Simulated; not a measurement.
# KErSe2, r2SCAN: a self-consistent calculation at fixed positions

Program: an electronic-structure code (development build), plane waves with its own PAW datasets. The cell is a known structure type with other elements put in, at an estimated volume. It was generated, and needn't be a real material.

## Input

Lengths are in Å, energies in eV and positions fractional. Keys for the starting density, mixing and convergence are left out.

```yaml
crystal:
  lattice:
    - [2.103253, 3.642939, 0.0]
    - [-2.103253, 3.642939, 0.0]
    - [0.0, -2.428623, 7.716696]
  atoms:
    - { symbol: K, position: [0.5, 0.5, 0.5] }
    - { symbol: Er, position: [0.0, 0.0, 0.0] }
    - { symbol: Se, position: [0.26353, 0.26353, 0.79059] }
    - { symbol: Se, position: [0.73647, 0.73647, 0.20941] }
kpoints:
  mp_grid: { grid: [5, 5, 3], shift: [0.5, 0.5, 0.0] }
magnetization:
  spin_polarized: false
scf:
  occupations: { method: fermi_dirac }
hamiltonian:
  pseudopotentials: { kind: paw }
  xc: r2scan
basis:
  ecutwfc: 500
```

## Result

- Free energy: -24602.8335 eV per cell, -6150.7084 eV per atom (its zero depends on the PAW datasets)
- Energy extrapolated to zero smearing: -24602.6461 eV per cell
- Valence electrons: 63
- k-points at the start of the run: 38 (the crystal's symmetry wasn't imposed)
- Spin: not polarised

Electrons near each atom are the smooth valence density's integral over a sphere (radii in Å: K 1.40, Er 1.40, Se 1.40). The spheres may overlap, only waves up to 11 Å⁻¹ are summed, and the values aren't ionic charges.

| Atom | Electrons |
|---|---|
| K 1 | 7.83 |
| Er 2 | 19.81 |
| Se 3 | 15.09 |
| Se 4 | 15.09 |

Long-wave Fourier components of the smooth valence density, as its integral over the cell times exp(-iG·r), in electrons:

| h k l | d, Å | Re | Im |
|---|---|---|---|
| 0 0 1 | 7.717 | 19.9 | 0.00 |
| 0 0 2 | 3.858 | 0.59 | 0.00 |
| 0 1 0 | 3.599 | 8.09 | 0.00 |
| 1 0 0 | 3.599 | 8.08 | 0.00 |
| 1 1 -1 | 3.599 | 8.09 | 0.00 |
| 0 1 -1 | 3.475 | -2.17 | 0.00 |
| 1 0 -1 | 3.475 | -2.15 | 0.00 |
| 1 1 0 | 3.475 | -2.16 | 0.00 |
| 0 1 1 | 3.083 | 40.9 | 0.00 |
| 1 0 1 | 3.083 | 40.9 | 0.00 |
| 1 1 -2 | 3.083 | 40.9 | 0.00 |
| 1 1 1 | 2.863 | 0.46 | 0.00 |
| 0 1 -2 | 2.863 | 0.46 | 0.00 |
| 1 0 -2 | 2.863 | 0.46 | 0.00 |

This state isn't known to be the ground state.
